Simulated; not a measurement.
# Si2Ge4, r2SCAN: a self-consistent calculation at fixed positions

Program: an electronic-structure code (development build), plane waves with its own PAW datasets. The cell is a known structure type with other elements put in, at an estimated volume. It was generated, and needn't be a real material.

## Input

Lengths are in Å, energies in eV and positions fractional. Keys for the starting density, mixing and convergence are left out.

```yaml
crystal:
  lattice:
    - [0.0, 2.507809, 4.284714]
    - [0.0, -2.507809, 4.284714]
    - [4.419328, 2.507809, 0.0]
  atoms:
    - { symbol: Si, position: [0.0, 0.0, 0.0] }
    - { symbol: Si, position: [0.25, 0.25, 0.5] }
    - { symbol: Ge, position: [0.667, 0.333, 0.666] }
    - { symbol: Ge, position: [0.333, 0.667, 0.334] }
    - { symbol: Ge, position: [0.583, 0.917, 0.834] }
    - { symbol: Ge, position: [0.917, 0.583, 0.166] }
kpoints:
  mp_grid: { grid: [5, 5, 4], shift: [0.5, 0.5, 0.0] }
magnetization:
  spin_polarized: false
scf:
  occupations: { method: fermi_dirac, width: 0.0352 }
  lower_state_search: "off"
hamiltonian:
  pseudopotentials: { kind: paw }
  xc: r2scan
basis:
  ecutwfc: 500
```

## Result

- Free energy: -18484.8061 eV per cell, -3080.8010 eV per atom (its zero depends on the PAW datasets)
- Energy extrapolated to zero smearing: -18484.8003 eV per cell
- Valence electrons: 64
- k-points at the start of the run: 33
- Spin: not polarised

Electrons near each atom are the smooth valence density's integral over a sphere (radii in Å: Si 1.40, Ge 1.40). The spheres may overlap, only waves up to 11 Å⁻¹ are summed, and the values aren't ionic charges.

| Atom | Electrons |
|---|---|
| Si 1 | 3.28 |
| Si 2 | 3.28 |
| Ge 3 | 13.05 |
| Ge 4 | 13.05 |
| Ge 5 | 13.05 |
| Ge 6 | 13.05 |

Long-wave Fourier components of the smooth valence density, as its integral over the cell times exp(-iG·r), in electrons:

| h k l | d, Å | Re | Im |
|---|---|---|---|
| 0 1 0 | 3.888 | -9.08 | 9.08 |
| 0 1 -1 | 3.888 | -9.08 | -9.08 |
| 1 0 0 | 3.888 | -9.08 | 9.08 |
| 1 0 1 | 3.888 | -9.08 | -9.08 |
| 1 1 1 | 3.076 | -17.5 | 0.00 |
| 1 1 -1 | 3.076 | -17.5 | 0.00 |
| 0 1 1 | 2.436 | 17.4 | 17.4 |
| 0 1 -2 | 2.436 | 17.3 | -17.3 |
| 1 0 2 | 2.436 | 17.3 | -17.3 |
| 1 0 -1 | 2.436 | 17.4 | 17.4 |
| 1 2 0 | 2.390 | -7.95 | -7.95 |
| 1 2 -1 | 2.390 | -7.96 | 7.96 |
| 2 1 0 | 2.390 | -7.95 | -7.95 |
| 2 1 1 | 2.390 | -7.96 | 7.96 |

This state isn't known to be the ground state.
